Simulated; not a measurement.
# Sn4Cu4La2, r2SCAN: a self-consistent calculation at fixed positions

Program: an electronic-structure code (development build), plane waves with its own PAW datasets. The cell is strained, with displaced atoms. It was generated, and needn't be a real material.

## Input

Lengths are in Å, energies in eV and positions fractional. Keys for the starting density, mixing and convergence are left out.

```yaml
crystal:
  lattice:
    - [4.582176, -0.076588, 0.00057]
    - [-0.076588, 4.411462, -0.019522]
    - [0.001341, -0.045958, 10.493508]
  atoms:
    - { symbol: Sn, position: [0.02619, 0.512512, 0.879271] }
    - { symbol: Sn, position: [0.554219, 0.968503, 0.132515] }
    - { symbol: Cu, position: [0.961233, 0.504862, 0.626524] }
    - { symbol: Cu, position: [0.471157, 0.075072, 0.375577] }
    - { symbol: La, position: [0.011873, 0.54243, 0.233641] }
    - { symbol: La, position: [0.478555, 0.037881, 0.785653] }
    - { symbol: Sn, position: [0.058724, 0.068415, 0.497543] }
    - { symbol: Sn, position: [0.542636, 0.587911, 0.536075] }
    - { symbol: Cu, position: [0.082641, 0.974711, 0.992236] }
    - { symbol: Cu, position: [0.502177, 0.593774, 0.979601] }
kpoints:
  mp_grid: { grid: [4, 4, 2], shift: [0.5, 0.0, 0.0] }
magnetization:
  spin_polarized: false
scf:
  occupations: { method: fermi_dirac }
  lower_state_search: "off"
hamiltonian:
  pseudopotentials: { kind: paw }
  xc: r2scan
basis:
  ecutwfc: 500
```

## Result

- Free energy: -63211.0043 eV per cell, -6321.1004 eV per atom (its zero depends on the PAW datasets)
- Energy extrapolated to zero smearing: -63210.9512 eV per cell
- Valence electrons: 154
- k-points at the start of the run: 16
- Spin: not polarised

Electrons near each atom are the smooth valence density's integral over a sphere (radii in Å: Sn 1.40, Cu 1.40, La 1.40). The spheres may overlap, only waves up to 11 Å⁻¹ are summed, and the values aren't ionic charges.

| Atom | Electrons |
|---|---|
| Sn 1 | 12.61 |
| Sn 2 | 12.54 |
| Cu 3 | 18.98 |
| Cu 4 | 18.72 |
| La 5 | 8.17 |
| La 6 | 8.25 |
| Sn 7 | 12.47 |
| Sn 8 | 12.47 |
| Cu 9 | 18.82 |
| Cu 10 | 18.91 |

Long-wave Fourier components of the smooth valence density, as its integral over the cell times exp(-iG·r), in electrons:

| h k l | d, Å | Re | Im |
|---|---|---|---|
| 0 0 1 | 10.493 | 6.42 | 5.34 |
| 0 0 2 | 5.247 | 40.7 | 3.22 |
| 1 0 0 | 4.580 | -2.31 | -7.70 |
| 0 1 0 | 4.409 | 1.33 | 9.07 |
| 1 0 1 | 4.198 | -2.70 | 14.4 |
| 1 0 -1 | 4.198 | -0.45 | -27.8 |
| 0 1 -1 | 4.078 | 7.24 | 45.2 |
| 0 1 1 | 4.052 | -1.24 | -10.6 |
| 0 0 3 | 3.498 | 17.5 | 15.4 |
| 1 0 2 | 3.450 | 12.8 | -22.3 |
| 1 0 -2 | 3.450 | -13.7 | 6.19 |
| 0 1 -2 | 3.390 | -5.63 | -5.33 |
| 0 1 2 | 3.361 | 12.4 | 26.8 |
| 1 -1 0 | 3.232 | -9.60 | -8.78 |

This state isn't known to be the ground state.
